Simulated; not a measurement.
# Eu2Pt4, a composed functional: a self-consistent calculation at fixed positions

Program: an electronic-structure code (development build), plane waves with its own PAW datasets. The cell is a slab in vacuum. It was generated, and needn't be a real material.

## Input

Lengths are in Å, energies in eV and positions fractional. Keys for the starting density, mixing and convergence are left out.

```yaml
crystal:
  lattice:
    - [5.573053, 0.0, 0.0]
    - [2.759471, 4.734779, 0.0]
    - [0.0, 0.0, 19.84845691]
  atoms:
    - { symbol: Eu, position: [0.128352, 0.201037, 0.51346811], spin: 7.0 }
    - { symbol: Eu, position: [0.479722, 0.555506, 0.57175512], spin: 7.0 }
    - { symbol: Pt, position: [0.703948, 0.655565, 0.42824488], spin: 0.0 }
    - { symbol: Pt, position: [0.213985, 0.684428, 0.42908302], spin: 0.0 }
    - { symbol: Pt, position: [0.852847, 0.859191, 0.54716856], spin: 0.0 }
    - { symbol: Pt, position: [0.720284, 0.159332, 0.43300575], spin: 0.0 }
kpoints:
  mp_grid: { grid: [4, 4, 1], shift: [0.5, 0.5, 0.0] }
magnetization:
  spin_polarized: true
scf:
  occupations: { method: fermi_dirac }
hamiltonian:
  pseudopotentials: { kind: paw }
  xc: { exchange: r2scan, correlation: pbe }
efield:
  axis: 3
  dipole_correction: true
  amplitude: -0.012
basis:
  ecutwfc: 500
```

## Result

- Free energy: -67696.6326 eV per cell, -11282.7721 eV per atom (its zero depends on the PAW datasets)
- Energy extrapolated to zero smearing: -67696.5073 eV per cell
- Valence electrons: 106
- k-points at the start of the run: 8
- Spin: collinear
- Total spin moment of the cell: about 14.1 μB

Electrons near each atom are the smooth valence density's integral over a sphere (radii in Å: Eu 1.40, Pt 1.40). The spheres may overlap, only waves up to 11 Å⁻¹ are summed, and the values aren't ionic charges. The spin moments are the program's own, from other spheres that don't overlap.

| Atom | Electrons | Spin moment, μB |
|---|---|---|
| Eu 1 | 14.84 | 6.70 |
| Eu 2 | 14.81 | 6.86 |
| Pt 3 | 16.91 | -0.09 |
| Pt 4 | 16.91 | -0.08 |
| Pt 5 | 16.92 | -0.08 |
| Pt 6 | 16.95 | -0.02 |

Long-wave Fourier components of the smooth valence density, as its integral over the cell times exp(-iG·r), in electrons:

| h k l | d, Å | Re | Im |
|---|---|---|---|
| 0 0 1 | 19.849 | -97.0 | -8.86 |
| 0 0 2 | 9.924 | 72.6 | 14.9 |
| 0 0 3 | 6.616 | -39.9 | -16.1 |
| 0 0 4 | 4.962 | 7.10 | 12.4 |
| 1 0 0 | 4.815 | 1.50 | 14.9 |
| 1 1 0 | 4.791 | 16.1 | 7.48 |
| 0 1 0 | 4.735 | -5.05 | 16.6 |
| 1 0 1 | 4.679 | 1.14 | -13.8 |
| 1 0 -1 | 4.679 | -6.37 | -12.5 |
| 1 1 1 | 4.657 | -13.0 | -7.90 |
| 1 1 -1 | 4.657 | -14.6 | -5.07 |
| 0 1 1 | 4.606 | 5.27 | -13.4 |
| 0 1 -1 | 4.606 | 1.87 | -14.8 |
| 1 0 2 | 4.332 | -0.91 | 9.12 |

This state isn't known to be the ground state.
